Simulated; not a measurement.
# B2Zr, r2SCAN: a self-consistent calculation at fixed positions

Program: an electronic-structure code (development build), plane waves with its own PAW datasets. The cell is a known structure type with other elements put in, then strained and with its atoms displaced. It was generated, and needn't be a real material.

## Input

Lengths are in Å, energies in eV and positions fractional. Keys for the starting density, mixing and convergence are left out.

```yaml
crystal:
  lattice:
    - [3.029748, 0.000654, 0.005542]
    - [-1.514307, 2.668601, 0.022551]
    - [0.006538, 0.034495, 3.617861]
  atoms:
    - { symbol: B, position: [0.358795, 0.673997, 0.509733] }
    - { symbol: B, position: [0.675994, 0.329855, 0.498535] }
    - { symbol: Zr, position: [0.013108, 0.012926, 0.011197] }
kpoints:
  mp_grid: { grid: [7, 7, 5], shift: [0.5, 0.5, 0.5] }
magnetization:
  spin_polarized: false
scf:
  occupations: { method: fermi_dirac }
  lower_state_search: "off"
hamiltonian:
  pseudopotentials: { kind: paw }
  xc: r2scan
basis:
  ecutwfc: 500
```

## Result

- Free energy: -4511.1337 eV per cell, -1503.7112 eV per atom (its zero depends on the PAW datasets)
- Energy extrapolated to zero smearing: -4511.1290 eV per cell
- Valence electrons: 18
- k-points at the start of the run: 123
- Spin: not polarised

Electrons near each atom are the smooth valence density's integral over a sphere (radii in Å: B 1.15, Zr 1.40). The spheres may overlap, only waves up to 11 Å⁻¹ are summed, and the values aren't ionic charges.

| Atom | Electrons |
|---|---|
| B 1 | 3.42 |
| B 2 | 3.42 |
| Zr 3 | 10.45 |

Long-wave Fourier components of the smooth valence density, as its integral over the cell times exp(-iG·r), in electrons:

| h k l | d, Å | Re | Im |
|---|---|---|---|
| 0 0 1 | 3.617 | 3.63 | -0.42 |
| 0 1 0 | 2.669 | 3.94 | -0.40 |
| 1 0 0 | 2.635 | 3.71 | -0.27 |
| 1 -1 0 | 2.634 | 3.86 | 0.11 |
| 0 1 1 | 2.167 | 4.26 | -0.57 |
| 1 0 1 | 2.143 | 4.36 | -0.66 |
| 1 -1 -1 | 2.136 | 4.26 | 0.19 |
| 0 1 -1 | 2.128 | 4.21 | -0.03 |
| 1 -1 1 | 2.123 | 4.10 | -0.33 |
| 1 0 -1 | 2.117 | 4.18 | -0.10 |
| 0 0 2 | 1.809 | 3.13 | -0.38 |
| 1 1 0 | 1.534 | 1.61 | -0.26 |
| 1 -2 0 | 1.534 | 1.61 | 0.11 |
| 2 -1 0 | 1.515 | 1.52 | -0.14 |

This state isn't known to be the ground state.
